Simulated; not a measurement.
# Sb, PBE: a self-consistent calculation at fixed positions

Program: an electronic-structure code (development build), plane waves with its own PAW datasets. The system is an isolated atom, molecule or cluster in a periodic box.

## Input

Lengths are in Å, energies in eV and positions fractional. Keys for the starting density, mixing and convergence are left out.

```yaml
crystal:
  lattice:
    - [5.825236, 0.0, 0.0]
    - [0.0, 8.129711, 0.0]
    - [0.0, 0.0, 6.367785]
  atoms:
    - { symbol: Sb, position: [0.017661, 0.103516, 0.783439] }
kpoints:
  mp_grid: { grid: [1, 1, 1], shift: [0.0, 0.0, 0.0] }
magnetization:
  spin_polarized: false
scf:
  occupations: { method: fermi_dirac }
  lower_state_search: "off"
hamiltonian:
  pseudopotentials: { kind: paw }
  xc: pbe
basis:
  ecutwfc: 420
```

## Result

- Free energy: -6480.5721 eV per cell, -6480.5721 eV per atom (its zero depends on the PAW datasets)
- Energy extrapolated to zero smearing: -6480.3681 eV per cell
- Valence electrons: 15
- k-points at the start of the run: 1
- Spin: not polarised

Electrons near each atom are the smooth valence density's integral over a sphere (radii in Å: Sb 1.40). The spheres may overlap, only waves up to 11 Å⁻¹ are summed, and the values aren't ionic charges.

| Atom | Electrons |
|---|---|
| Sb 1 | 12.81 |

Long-wave Fourier components of the smooth valence density, as its integral over the cell times exp(-iG·r), in electrons:

| h k l | d, Å | Re | Im |
|---|---|---|---|
| 0 1 0 | 8.130 | 10.8 | -8.25 |
| 0 0 1 | 6.368 | 2.70 | 12.7 |
| 1 0 0 | 5.825 | 12.6 | -1.41 |
| 0 1 1 | 5.013 | 9.05 | 7.79 |
| 0 1 -1 | 5.013 | -5.09 | -10.8 |
| 1 1 0 | 4.735 | 8.48 | -8.09 |
| 1 -1 0 | 4.735 | 10.1 | 6.02 |
| 1 0 1 | 4.298 | 3.55 | 10.7 |
| 1 0 -1 | 4.298 | 1.11 | -11.2 |
| 0 2 0 | 4.065 | 2.86 | -10.3 |
| 1 1 1 | 3.800 | 8.64 | 5.90 |
| 1 1 -1 | 3.800 | -5.48 | -8.92 |
| 1 -1 1 | 3.800 | -3.38 | 9.90 |
| 1 -1 -1 | 3.800 | 7.13 | -7.66 |

This state isn't known to be the ground state.
